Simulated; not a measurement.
# K6B2P4, r2SCAN: a self-consistent calculation at fixed positions

Program: an electronic-structure code (development build), plane waves with its own PAW datasets. The cell is a slab in vacuum. It was generated, and needn't be a real material.

## Input

Lengths are in Å, energies in eV and positions fractional. Keys for the starting density, mixing and convergence are left out.

```yaml
crystal:
  lattice:
    - [6.436225, 0.0, 0.0]
    - [2.260466, 8.895793, 0.0]
    - [0.0, 0.0, 14.056332]
  atoms:
    - { symbol: K, position: [0.236775, 0.642848, 0.301158] }
    - { symbol: K, position: [0.8582, 0.017841, 0.112857] }
    - { symbol: K, position: [0.743235, 0.551289, 0.157404] }
    - { symbol: K, position: [0.149682, 0.159447, 0.341855] }
    - { symbol: B, position: [0.291957, 0.778763, 0.094672] }
    - { symbol: B, position: [0.704756, 0.382736, 0.351354] }
    - { symbol: K, position: [0.638202, 0.915604, 0.390841] }
    - { symbol: K, position: [0.350217, 0.270119, 0.070438] }
    - { symbol: P, position: [0.160559, 0.655411, 0.045929] }
    - { symbol: P, position: [0.40773, 0.91268, 0.159028] }
    - { symbol: P, position: [0.822448, 0.540912, 0.403817] }
    - { symbol: P, position: [0.570954, 0.266964, 0.287122] }
kpoints:
  mp_grid: { grid: [3, 2, 1], shift: [0.5, 0.5, 0.0] }
magnetization:
  spin_polarized: false
scf:
  occupations: { method: fermi_dirac }
  lower_state_search: "off"
hamiltonian:
  pseudopotentials: { kind: paw }
  xc: r2scan
basis:
  ecutwfc: 500
```

## Result

- Free energy: -12607.5163 eV per cell, -1050.6264 eV per atom (its zero depends on the PAW datasets)
- Energy extrapolated to zero smearing: -12607.5138 eV per cell
- Valence electrons: 80
- k-points at the start of the run: 3
- Spin: not polarised

Electrons near each atom are the smooth valence density's integral over a sphere (radii in Å: K 1.40, B 1.15, P 1.39). The spheres may overlap, only waves up to 11 Å⁻¹ are summed, and the values aren't ionic charges.

| Atom | Electrons |
|---|---|
| K 1 | 7.82 |
| K 2 | 7.82 |
| K 3 | 7.82 |
| K 4 | 7.82 |
| B 5 | 3.07 |
| B 6 | 2.83 |
| K 7 | 7.80 |
| K 8 | 7.81 |
| P 9 | 4.70 |
| P 10 | 4.61 |
| P 11 | 4.42 |
| P 12 | 4.68 |

Long-wave Fourier components of the smooth valence density, as the integral over the cell of the density times exp(-iG·r), in electrons:

| h k l | d, Å | Re | Im |
|---|---|---|---|
| 0 0 1 | 14.056 | 7.85 | -54.4 |
| 0 1 0 | 8.896 | 0.02 | 1.27 |
| 0 1 1 | 7.517 | 0.48 | 0.90 |
| 0 1 -1 | 7.517 | -0.04 | 0.79 |
| 0 0 2 | 7.028 | -5.48 | -1.80 |
| 1 0 0 | 6.238 | -4.56 | -0.86 |
| 1 1 0 | 5.826 | -2.84 | 1.86 |
| 1 0 1 | 5.702 | 0.45 | -3.48 |
| 1 0 -1 | 5.702 | -0.43 | -10.9 |
| 0 1 2 | 5.515 | 5.16 | -0.64 |
| 0 1 -2 | 5.515 | 0.06 | 1.37 |
| 1 1 1 | 5.382 | 4.13 | 7.62 |
| 1 1 -1 | 5.382 | 7.60 | 8.04 |
| 0 0 3 | 4.685 | 10.1 | -23.0 |

This state isn't known to be the ground state.
